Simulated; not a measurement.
# As2Sm2, HSE06: a self-consistent calculation at fixed positions

Program: an electronic-structure code (development build), plane waves with its own PAW datasets. The cell is a known structure type with other elements put in, at an estimated volume. It was generated, and needn't be a real material.

## Input

Lengths are in Å, energies in eV and positions fractional. Keys for the starting density, mixing and convergence are left out.

```yaml
crystal:
  lattice:
    - [0.0, 3.856275, 3.856275]
    - [3.856275, 0.0, 3.856275]
    - [3.856275, 3.856275, 0.0]
  atoms:
    - { symbol: As, position: [0.5, 0.5, 0.5] }
    - { symbol: As, position: [0.75, 0.75, 0.75] }
    - { symbol: Sm, position: [0.0, 0.0, 0.0] }
    - { symbol: Sm, position: [0.25, 0.25, 0.25] }
kpoints:
  mp_grid: { grid: [2, 2, 2], shift: [0, 0, 0] }
magnetization:
  spin_polarized: false
scf:
  occupations: { method: fermi_dirac }
hamiltonian:
  pseudopotentials: { kind: paw }
  xc: hse06
basis:
  ecutwfc: 420
```

## Result

The hybrid ran on the mesh above. Its free energy and density were then corrected to a 4×4×4 mesh, by adding the change that a PBE run showed between the two meshes.

- Free energy: -26197.9498 eV per cell, -6549.4874 eV per atom (its zero depends on the PAW datasets)
- Valence electrons: 62
- Spin: not polarised

Electrons near each atom are the smooth valence density's integral over a sphere (radii in Å: As 1.40, Sm 1.40). The spheres may overlap, only waves up to 11 Å⁻¹ are summed, and the values aren't ionic charges.

| Atom | Electrons |
|---|---|
| As 1 | 13.75 |
| As 2 | 13.75 |
| Sm 3 | 13.74 |
| Sm 4 | 13.74 |

Long-wave Fourier components of the smooth valence density, as its integral over the cell times exp(-iG·r), in electrons:

| h k l | d, Å | Re | Im |
|---|---|---|---|
| 0 1 0 | 4.453 | -0.73 | 0.73 |
| 1 0 0 | 4.453 | -0.73 | 0.73 |
| 0 0 1 | 4.453 | -0.72 | 0.72 |
| 1 1 1 | 4.453 | -0.73 | -0.73 |
| 1 -1 0 | 2.727 | 34.6 | 0.00 |
| 0 1 -1 | 2.727 | 34.6 | 0.00 |
| 1 0 -1 | 2.727 | 34.6 | 0.00 |
| 1 2 1 | 2.727 | 34.6 | 0.00 |
| 2 1 1 | 2.727 | 34.6 | 0.00 |
| 1 1 2 | 2.727 | 34.6 | 0.00 |
| 0 2 1 | 2.325 | -1.56 | -1.56 |
| 2 0 1 | 2.325 | -1.56 | -1.56 |
| 0 1 2 | 2.325 | -1.54 | -1.54 |
| 1 0 2 | 2.325 | -1.54 | -1.54 |

A later search on this cell and these settings reached a lower state, so the state above isn't the ground state.
